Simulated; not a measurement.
# O8Cd4Sn2, a composed functional: a self-consistent calculation at fixed positions

Program: an electronic-structure code (development build), plane waves with its own PAW datasets. The cell is strained, with displaced atoms. It was generated, and needn't be a real material.

## Input

Lengths are in Å, energies in eV and positions fractional. Keys for the starting density, mixing and convergence are left out.

```yaml
crystal:
  lattice:
    - [5.591532, 0.056049, -0.032225]
    - [0.099929, 9.971441, 0.068007]
    - [-0.018553, 0.021961, 3.168329]
  atoms:
    - { symbol: O, position: [0.38512, 0.306581, 0.991392] }
    - { symbol: O, position: [0.627636, 0.700349, 0.034195] }
    - { symbol: O, position: [0.886625, 0.201086, 0.977426] }
    - { symbol: O, position: [0.119791, 0.819589, 0.029264] }
    - { symbol: Cd, position: [0.048186, 0.32296, 0.483351] }
    - { symbol: Cd, position: [0.902504, 0.674164, 0.496868] }
    - { symbol: Cd, position: [0.538248, 0.168111, 0.489551] }
    - { symbol: Cd, position: [0.448643, 0.819527, 0.495539] }
    - { symbol: Sn, position: [0.017283, 0.010688, 0.004772] }
    - { symbol: Sn, position: [0.483244, 0.489269, 0.959308] }
    - { symbol: O, position: [0.219601, 0.051771, 0.52746] }
    - { symbol: O, position: [0.79866, 0.954251, 0.46035] }
    - { symbol: O, position: [0.731771, 0.449592, 0.471017] }
    - { symbol: O, position: [0.281806, 0.559269, 0.478171] }
kpoints:
  mp_grid: { grid: [3, 2, 6], shift: [0.5, 0.5, 0.0] }
magnetization:
  spin_polarized: false
scf:
  occupations: { method: methfessel_paxton, width: 0.0113 }
  lower_state_search: "off"
hamiltonian:
  pseudopotentials: { kind: paw }
  xc: { exchange: slater, correlation: lda }
basis:
  ecutwfc: 420
```

## Result

- Free energy: -48669.7929 eV per cell, -3476.4138 eV per atom (its zero depends on the PAW datasets)
- Energy extrapolated to zero smearing: -48669.7929 eV per cell
- Valence electrons: 156
- k-points at the start of the run: 18
- Spin: not polarised

Electrons near each atom are the smooth valence density's integral over a sphere (radii in Å: O 0.95, Cd 1.40, Sn 1.40). The spheres may overlap, only waves up to 11 Å⁻¹ are summed, and the values aren't ionic charges.

| Atom | Electrons |
|---|---|
| O 1 | 5.69 |
| O 2 | 5.64 |
| O 3 | 5.66 |
| O 4 | 5.62 |
| Cd 5 | 18.81 |
| Cd 6 | 18.73 |
| Cd 7 | 18.73 |
| Cd 8 | 18.74 |
| Sn 9 | 13.12 |
| Sn 10 | 12.81 |
| O 11 | 5.76 |
| O 12 | 5.65 |
| O 13 | 5.65 |
| O 14 | 5.65 |

Long-wave Fourier components of the smooth valence density, as its integral over the cell times exp(-iG·r), in electrons:

| h k l | d, Å | Re | Im |
|---|---|---|---|
| 0 1 0 | 9.969 | 0.87 | -1.28 |
| 1 0 0 | 5.590 | -1.28 | 1.12 |
| 0 2 0 | 4.985 | -17.3 | -1.22 |
| 1 1 0 | 4.919 | -1.69 | -5.81 |
| 1 -1 0 | 4.835 | 7.80 | -0.66 |
| 1 2 0 | 3.758 | 16.4 | -2.18 |
| 1 -2 0 | 3.684 | -12.5 | -4.62 |
| 0 3 0 | 3.323 | 0.58 | -4.78 |
| 0 0 1 | 3.168 | -39.0 | -3.90 |
| 0 1 1 | 3.031 | 2.02 | -2.91 |
| 0 1 -1 | 3.007 | -1.37 | -0.79 |
| 1 3 0 | 2.882 | 55.4 | 9.87 |
| 1 -3 0 | 2.832 | 51.2 | -0.32 |
| 2 0 0 | 2.795 | 37.0 | 7.93 |

This state isn't known to be the ground state.
